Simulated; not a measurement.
# GeCaC2O8, a composed functional: a self-consistent calculation at fixed positions

Program: an electronic-structure code (development build), plane waves with its own PAW datasets. The cell is a known structure type with other elements put in, then strained and with its atoms displaced. It was generated, and needn't be a real material.

## Input

Lengths are in Å, energies in eV and positions fractional. Keys for the starting density, mixing and convergence are left out.

```yaml
crystal:
  lattice:
    - [3.662467, 2.330816, 0.000907]
    - [3.670818, -2.343924, -0.008041]
    - [0.620083, -0.014645, -7.066778]
  atoms:
    - { symbol: Ge, position: [0.000837, 0.999611, 0.000191] }
    - { symbol: Ca, position: [0.005546, 0.001356, 0.500997] }
    - { symbol: C, position: [0.368929, 0.371966, 0.804665] }
    - { symbol: C, position: [0.626933, 0.633373, 0.196142] }
    - { symbol: O, position: [0.236026, 0.231099, 0.950594] }
    - { symbol: O, position: [0.771881, 0.761068, 0.04749] }
    - { symbol: O, position: [0.318674, 0.317165, 0.616773] }
    - { symbol: O, position: [0.681252, 0.686833, 0.380934] }
    - { symbol: O, position: [0.730165, 0.224967, 0.824144] }
    - { symbol: O, position: [0.765508, 0.276623, 0.170739] }
    - { symbol: O, position: [0.277571, 0.771241, 0.175222] }
    - { symbol: O, position: [0.223696, 0.73606, 0.822092] }
kpoints:
  mp_grid: { grid: [5, 5, 3], shift: [0.0, 0.5, 0.0] }
magnetization:
  spin_polarized: false
scf:
  occupations: { method: fermi_dirac }
  lower_state_search: "off"
hamiltonian:
  pseudopotentials: { kind: paw }
  xc: { exchange: { b88: 0.78, rpbe: 0.22 }, correlation: pbe }
basis:
  ecutwfc: 420
```

## Result

- Free energy: -11172.1130 eV per cell, -931.0094 eV per atom (its zero depends on the PAW datasets)
- Energy extrapolated to zero smearing: -11171.9891 eV per cell
- Valence electrons: 80
- k-points at the start of the run: 38
- Spin: not polarised

Electrons near each atom are the smooth valence density's integral over a sphere (radii in Å: Ge 1.40, Ca 1.40, C 1.06, O 0.95). The spheres may overlap, only waves up to 11 Å⁻¹ are summed, and the values aren't ionic charges.

| Atom | Electrons |
|---|---|
| Ge 1 | 17.01 |
| Ca 2 | 8.31 |
| C 3 | 5.24 |
| C 4 | 5.42 |
| O 5 | 5.98 |
| O 6 | 5.97 |
| O 7 | 5.73 |
| O 8 | 5.75 |
| O 9 | 5.94 |
| O 10 | 5.95 |
| O 11 | 5.99 |
| O 12 | 5.93 |

Long-wave Fourier components of the smooth valence density, as its integral over the cell times exp(-iG·r), in electrons:

| h k l | d, Å | Re | Im |
|---|---|---|---|
| 0 0 1 | 7.066 | 19.2 | 0.17 |
| 0 1 0 | 3.943 | 11.2 | 0.17 |
| 1 0 0 | 3.932 | 10.7 | -0.28 |
| 1 1 0 | 3.652 | 19.3 | -0.40 |
| 0 0 2 | 3.533 | 10.4 | -0.26 |
| 0 1 1 | 3.521 | 18.8 | 0.42 |
| 1 0 1 | 3.502 | 18.8 | 0.93 |
| 1 0 -1 | 3.373 | -4.80 | -0.15 |
| 0 1 -1 | 3.371 | -5.09 | -0.44 |
| 1 1 1 | 3.368 | -4.91 | 0.26 |
| 1 1 -1 | 3.134 | 19.9 | -0.18 |
| 0 1 2 | 2.701 | 14.6 | 0.05 |
| 1 0 2 | 2.688 | 15.0 | 0.13 |
| 1 1 2 | 2.659 | -0.99 | -0.57 |

This state isn't known to be the ground state.
